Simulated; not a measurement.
# K2OsO2Bi4, PBE: a self-consistent calculation at fixed positions

Program: an electronic-structure code (development build), plane waves with its own PAW datasets. The cell is a known structure type with other elements put in, then strained and with its atoms displaced. It was generated, and needn't be a real material.

## Input

Lengths are in Å, energies in eV and positions fractional. Keys for the starting density, mixing and convergence are left out.

```yaml
crystal:
  lattice:
    - [-3.568085, 3.62003, 4.533398]
    - [3.572194, -3.626782, 4.542073]
    - [3.593952, 3.652649, -4.538791]
  atoms:
    - { symbol: K, position: [0.736233, 0.244744, 0.490062] }
    - { symbol: K, position: [0.238823, 0.744646, 0.461786] }
    - { symbol: Os, position: [0.986612, 0.003212, 0.979201] }
    - { symbol: O, position: [0.176212, 0.176731, 0.97522] }
    - { symbol: O, position: [0.79177, 0.802327, 0.996887] }
    - { symbol: Bi, position: [0.214188, 0.223048, 0.475425] }
    - { symbol: Bi, position: [0.200744, 0.751698, 0.996315] }
    - { symbol: Bi, position: [0.761016, 0.801229, 0.525514] }
    - { symbol: Bi, position: [0.726457, 0.224716, 0.971429] }
kpoints:
  mp_grid: { grid: [3, 3, 4], shift: [0.0, 0.5, 0.5] }
magnetization:
  spin_polarized: false
scf:
  occupations: { method: fermi_dirac }
  lower_state_search: "off"
hamiltonian:
  pseudopotentials: { kind: paw }
  xc: pbe
basis:
  ecutwfc: 420
```

## Result

- Free energy: -65171.4691 eV per cell, -7241.2743 eV per atom (its zero depends on the PAW datasets)
- Energy extrapolated to zero smearing: -65171.3156 eV per cell
- Valence electrons: 106
- k-points at the start of the run: 18
- Spin: not polarised

Electrons near each atom are the smooth valence density's integral over a sphere (radii in Å: K 1.40, Os 1.40, O 0.95, Bi 1.40). The spheres may overlap, only waves up to 11 Å⁻¹ are summed, and the values aren't ionic charges.

| Atom | Electrons |
|---|---|
| K 1 | 7.92 |
| K 2 | 7.93 |
| Os 3 | 16.62 |
| O 4 | 5.78 |
| O 5 | 5.56 |
| Bi 6 | 12.92 |
| Bi 7 | 13.04 |
| Bi 8 | 13.11 |
| Bi 9 | 12.99 |

Long-wave Fourier components of the smooth valence density, as its integral over the cell times exp(-iG·r), in electrons:

| h k l | d, Å | Re | Im |
|---|---|---|---|
| 0 1 -1 | 5.679 | 13.4 | -1.73 |
| 1 0 0 | 5.671 | 22.6 | 2.30 |
| 0 1 0 | 5.627 | 25.5 | -0.24 |
| 1 0 -1 | 5.622 | 22.0 | -0.09 |
| 0 0 1 | 5.123 | 9.85 | 2.95 |
| 1 -1 0 | 5.086 | 9.83 | 1.12 |
| 1 1 -1 | 4.538 | 33.6 | 3.60 |
| 1 -1 1 | 3.636 | -5.36 | -1.68 |
| 1 -1 -1 | 3.583 | -4.29 | -5.81 |
| 1 1 -2 | 3.397 | 12.6 | -2.35 |
| 1 1 0 | 3.396 | 14.8 | 6.06 |
| 0 2 -1 | 3.389 | 12.7 | -6.31 |
| 2 0 -1 | 3.383 | 14.8 | -3.62 |
| 0 1 -2 | 3.062 | 10.6 | -3.08 |

This state isn't known to be the ground state.
